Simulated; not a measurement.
# Ga4Pt8, PBE: a self-consistent calculation at fixed positions

Program: an electronic-structure code (development build), plane waves with its own PAW datasets. The cell is a known structure type with other elements put in, then strained and with its atoms displaced. It was generated, and needn't be a real material.

## Input

Lengths are in Å, energies in eV and positions fractional. Keys for the starting density, mixing and convergence are left out.

```yaml
crystal:
  lattice:
    - [3.144682, 0.020253, 0.024814]
    - [1.515289, -8.877341, 0.063154]
    - [-0.054291, 0.039413, -6.918069]
  atoms:
    - { symbol: Ga, position: [0.352606, 0.406872, 0.224635] }
    - { symbol: Ga, position: [0.749803, 0.56781, 0.703441] }
    - { symbol: Pt, position: [0.274699, 0.360999, 0.570068] }
    - { symbol: Pt, position: [0.618323, 0.663182, 0.112481] }
    - { symbol: Pt, position: [0.401122, 0.070024, 0.004658] }
    - { symbol: Pt, position: [0.52751, 0.945144, 0.495581] }
    - { symbol: Ga, position: [0.069961, 0.869216, 0.185143] }
    - { symbol: Ga, position: [0.904947, 0.098393, 0.676506] }
    - { symbol: Pt, position: [0.133925, 0.652164, 0.447624] }
    - { symbol: Pt, position: [0.884004, 0.342151, 0.961593] }
    - { symbol: Pt, position: [0.046942, 0.826959, 0.811449] }
    - { symbol: Pt, position: [0.956017, 0.186488, 0.319689] }
kpoints:
  mp_grid: { grid: [6, 2, 3], shift: [0.0, 0.5, 0.5] }
magnetization:
  spin_polarized: false
scf:
  occupations: { method: gaussian, width: 0.1021 }
  lower_state_search: "off"
hamiltonian:
  pseudopotentials: { kind: paw }
  xc: pbe
basis:
  ecutwfc: 420
```

## Result

- Free energy: -115319.5841 eV per cell, -9609.9653 eV per atom (its zero depends on the PAW datasets)
- Energy extrapolated to zero smearing: -115319.5690 eV per cell
- Valence electrons: 196
- k-points at the start of the run: 18
- Spin: not polarised

Electrons near each atom are the smooth valence density's integral over a sphere (radii in Å: Ga 1.40, Pt 1.40). The spheres may overlap, only waves up to 11 Å⁻¹ are summed, and the values aren't ionic charges.

| Atom | Electrons |
|---|---|
| Ga 1 | 12.48 |
| Ga 2 | 12.33 |
| Pt 3 | 17.06 |
| Pt 4 | 17.00 |
| Pt 5 | 16.92 |
| Pt 6 | 17.06 |
| Ga 7 | 12.44 |
| Ga 8 | 12.41 |
| Pt 9 | 17.10 |
| Pt 10 | 16.98 |
| Pt 11 | 16.90 |
| Pt 12 | 17.07 |

Long-wave Fourier components of the smooth valence density, as its integral over the cell times exp(-iG·r), in electrons:

| h k l | d, Å | Re | Im |
|---|---|---|---|
| 0 1 0 | 8.886 | 3.93 | -0.76 |
| 0 0 1 | 6.917 | -4.84 | -6.21 |
| 0 1 -1 | 5.489 | 5.06 | -3.30 |
| 0 1 1 | 5.428 | 1.15 | 2.45 |
| 0 2 0 | 4.443 | -3.35 | 3.02 |
| 0 2 -1 | 3.758 | -3.49 | -5.57 |
| 0 2 1 | 3.719 | -10.8 | 14.5 |
| 0 0 2 | 3.458 | 8.24 | -13.8 |
| 0 1 -2 | 3.236 | 0.14 | -14.7 |
| 0 1 2 | 3.211 | 6.94 | 1.71 |
| 1 0 0 | 3.103 | 17.5 | -6.08 |
| 1 1 0 | 3.089 | 1.89 | -3.34 |
| 0 3 0 | 2.962 | 18.0 | -5.39 |
| 1 0 -1 | 2.846 | 10.2 | 1.95 |

This state isn't known to be the ground state.
